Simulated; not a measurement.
# K2PdCl4, revPBE with spin-orbit coupling: a self-consistent calculation at fixed positions

Program: an electronic-structure code (development build), plane waves with its own PAW datasets. The cell is strained, with displaced atoms. It was generated, and needn't be a real material.

## Input

Lengths are in Å, energies in eV and positions fractional. Keys for the starting density, mixing and convergence are left out.

```yaml
crystal:
  lattice:
    - [6.907301, 0.006567, 0.020223]
    - [0.006567, 6.914187, 0.041726]
    - [0.011777, 0.024301, 4.075922]
  atoms:
    - { symbol: K, position: [0.009741, 0.493608, 0.498574] }
    - { symbol: K, position: [0.523162, 0.002676, 0.498017] }
    - { symbol: Pd, position: [0.004387, 0.010041, 0.994818], spin: 1, spin_axis: [0.00289, 0.00596, 0.99998] }
    - { symbol: Cl, position: [0.23388, 0.225007, 0.990301] }
    - { symbol: Cl, position: [0.782413, 0.226917, 0.994826] }
    - { symbol: Cl, position: [0.765521, 0.768208, 0.021381] }
    - { symbol: Cl, position: [0.21895, 0.746508, 0.999121] }
kpoints:
  mp_grid: { grid: [3, 3, 5], shift: [0.0, 0.5, 0.5] }
magnetization:
  noncollinear: true
  spin_orbit: true
scf:
  occupations: { method: fermi_dirac }
hamiltonian:
  pseudopotentials: { kind: paw_fr }
  xc: revpbe
basis:
  ecutwfc: 420
```

## Result

- Free energy: -14400.1063 eV per cell, -2057.1580 eV per atom (its zero depends on the PAW datasets)
- Energy extrapolated to zero smearing: -14400.1062 eV per cell
- Valence electrons: 64
- k-points at the start of the run: 45
- Spin: spinor wavefunctions, with every site's spin moment under 0.01 μB

Electrons near each atom are the smooth valence density's integral over a sphere (radii in Å: K 1.40, Pd 1.40, Cl 1.28). The spheres may overlap, only waves up to 11 Å⁻¹ are summed, and the values aren't ionic charges.

| Atom | Electrons |
|---|---|
| K 1 | 7.85 |
| K 2 | 7.83 |
| Pd 3 | 17.65 |
| Cl 4 | 6.36 |
| Cl 5 | 6.40 |
| Cl 6 | 6.27 |
| Cl 7 | 6.27 |

Long-wave Fourier components of the smooth valence density, as its integral over the cell times exp(-iG·r), in electrons:

| h k l | d, Å | Re | Im |
|---|---|---|---|
| 0 1 0 | 6.914 | 18.8 | -1.31 |
| 1 0 0 | 6.907 | 20.2 | 0.18 |
| 1 1 0 | 4.891 | 1.36 | 0.51 |
| 1 -1 0 | 4.882 | 1.65 | 2.86 |
| 0 0 1 | 4.076 | 20.8 | 0.15 |
| 0 1 1 | 3.530 | 15.5 | -0.04 |
| 1 0 1 | 3.519 | 16.1 | -0.43 |
| 1 0 -1 | 3.501 | 14.5 | -1.30 |
| 0 1 -1 | 3.493 | 13.5 | -0.81 |
| 0 2 0 | 3.457 | 7.63 | -3.12 |
| 2 0 0 | 3.454 | 7.79 | -3.00 |
| 1 1 1 | 3.151 | 22.7 | -0.73 |
| 1 -1 -1 | 3.135 | 22.5 | -0.37 |
| 1 -1 1 | 3.122 | 22.4 | -0.18 |

This state isn't known to be the ground state.
